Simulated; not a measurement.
# Mg4Pt2Ni2, PBE: a self-consistent calculation at fixed positions

Program: an electronic-structure code (development build), plane waves with its own PAW datasets. The cell is a known structure type with other elements put in, at an estimated volume. It was generated, and needn't be a real material.

## Input

Lengths are in Å, energies in eV and positions fractional. Keys for the starting density, mixing and convergence are left out.

```yaml
crystal:
  lattice:
    - [2.065699, 3.577894, 0.0]
    - [-2.065699, 3.577894, 0.0]
    - [0.0, 0.0, 8.295816]
  atoms:
    - { symbol: Mg, position: [0.33333, 0.33334, 0.5782] }
    - { symbol: Mg, position: [0.66666, 0.66667, 0.0782] }
    - { symbol: Mg, position: [0.33333, 0.33334, 0.9218] }
    - { symbol: Mg, position: [0.66667, 0.66667, 0.4218] }
    - { symbol: Pt, position: [0.33333, 0.33334, 0.25] }
    - { symbol: Pt, position: [0.66666, 0.66667, 0.75] }
    - { symbol: Ni, position: [0.0, 0.0, 0.25] }
    - { symbol: Ni, position: [0.0, 0.0, 0.75] }
kpoints:
  mp_grid: { grid: [5, 5, 2], shift: [0.0, 0.0, 0.5] }
magnetization:
  spin_polarized: false
scf:
  occupations: { method: fermi_dirac }
  lower_state_search: "off"
hamiltonian:
  pseudopotentials: { kind: paw }
  xc: pbe
basis:
  ecutwfc: 420
```

## Result

- Free energy: -44422.8316 eV per cell, -5552.8539 eV per atom (its zero depends on the PAW datasets)
- Energy extrapolated to zero smearing: -44422.7198 eV per cell
- Valence electrons: 112
- k-points at the start of the run: 5
- Spin: not polarised

Electrons near each atom are the smooth valence density's integral over a sphere (radii in Å: Mg 1.40, Pt 1.40, Ni 1.38). The spheres may overlap, only waves up to 11 Å⁻¹ are summed, and the values aren't ionic charges.

| Atom | Electrons |
|---|---|
| Mg 1 | 9.25 |
| Mg 2 | 9.25 |
| Mg 3 | 9.25 |
| Mg 4 | 9.25 |
| Pt 5 | 17.30 |
| Pt 6 | 17.30 |
| Ni 7 | 17.94 |
| Ni 8 | 17.94 |

Long-wave Fourier components of the smooth valence density, as its integral over the cell times exp(-iG·r), in electrons:

| h k l | d, Å | Re | Im |
|---|---|---|---|
| 0 0 2 | 4.148 | -40.4 | 0.00 |
| 0 1 0 | 3.578 | 1.57 | 0.00 |
| 1 0 0 | 3.578 | 1.57 | 0.00 |
| 1 1 0 | 3.578 | 1.57 | 0.00 |
| 0 1 1 | 3.285 | -8.26 | 0.00 |
| 0 1 -1 | 3.285 | 8.26 | 0.00 |
| 1 0 1 | 3.285 | -8.26 | 0.00 |
| 1 0 -1 | 3.285 | 8.26 | 0.00 |
| 1 1 1 | 3.285 | 8.26 | 0.00 |
| 1 1 -1 | 3.285 | -8.26 | 0.00 |
| 0 1 2 | 2.709 | -23.5 | 0.00 |
| 0 1 -2 | 2.709 | -23.5 | 0.00 |
| 1 0 2 | 2.709 | -23.5 | 0.00 |
| 1 0 -2 | 2.709 | -23.5 | 0.00 |

This state isn't known to be the ground state.
